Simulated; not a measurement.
# Rb6Ti2, a composed functional: a self-consistent calculation at fixed positions

Program: an electronic-structure code (development build), plane waves with its own PAW datasets. The cell is a known structure type with other elements put in, at an estimated volume. It was generated, and needn't be a real material.

## Input

Lengths are in Å, energies in eV and positions fractional. Keys for the starting density, mixing and convergence are left out.

```yaml
crystal:
  lattice:
    - [3.59493993, 6.22661649, 0.0]
    - [-3.59493993, 6.22661649, 0.0]
    - [0.0, -4.15107766, 6.85197434]
  atoms:
    - { symbol: Rb, position: [0.4123, 0.7457, 0.237] }
    - { symbol: Rb, position: [0.079, 0.4123, 0.237] }
    - { symbol: Rb, position: [0.7457, 0.079, 0.237] }
    - { symbol: Rb, position: [0.5877, 0.2543, 0.763] }
    - { symbol: Rb, position: [0.921, 0.5877, 0.763] }
    - { symbol: Rb, position: [0.2543, 0.921, 0.763] }
    - { symbol: Ti, position: [0.3333, 0.3333, 0.9999] }
    - { symbol: Ti, position: [0.6667, 0.6667, 0.0001] }
kpoints:
  mp_grid: { grid: [3, 3, 3], shift: [0.0, 0.0, 0.0] }
magnetization:
  spin_polarized: false
scf:
  occupations: { method: fermi_dirac, width: 0.0443 }
  lower_state_search: "off"
hamiltonian:
  pseudopotentials: { kind: paw }
  xc:
    exchange: { pbe: { weight: 1.0, kappa: 1.058, mu: 0.1482 } }
    correlation: pbesol
basis:
  ecutwfc: 420
```

## Result

- Free energy: -24354.6468 eV per cell, -3044.3308 eV per atom (its zero depends on the PAW datasets)
- Energy extrapolated to zero smearing: -24354.5897 eV per cell
- Valence electrons: 78
- k-points at the start of the run: 6
- Spin: not polarised

Electrons near each atom are the smooth valence density's integral over a sphere (radii in Å: Rb 1.40, Ti 1.40). The spheres may overlap, only waves up to 11 Å⁻¹ are summed, and the values aren't ionic charges.

| Atom | Electrons |
|---|---|
| Rb 1 | 7.55 |
| Rb 2 | 7.55 |
| Rb 3 | 7.55 |
| Rb 4 | 7.55 |
| Rb 5 | 7.55 |
| Rb 6 | 7.55 |
| Ti 7 | 10.82 |
| Ti 8 | 10.82 |

Long-wave Fourier components of the smooth valence density, as its integral over the cell times exp(-iG·r), in electrons:

| h k l | d, Å | Re | Im |
|---|---|---|---|
| 0 0 1 | 6.852 | 25.4 | 0.00 |
| 0 1 0 | 5.959 | -10.5 | 0.00 |
| 1 0 0 | 5.959 | -10.5 | 0.00 |
| 1 1 -1 | 5.959 | -10.5 | 0.00 |
| 0 1 -1 | 5.326 | -10.2 | 0.00 |
| 1 0 -1 | 5.326 | -10.2 | 0.00 |
| 1 1 0 | 5.326 | -10.2 | 0.00 |
| 0 1 1 | 3.963 | -8.84 | 0.00 |
| 1 0 1 | 3.963 | -8.84 | 0.00 |
| 1 1 -2 | 3.963 | -8.84 | 0.00 |
| 1 2 -1 | 3.595 | 1.43 | 0.00 |
| 1 -1 0 | 3.595 | 1.43 | 0.00 |
| 2 1 -1 | 3.595 | 1.43 | 0.00 |
| 0 1 -2 | 3.431 | -8.07 | 0.00 |

This state isn't known to be the ground state.
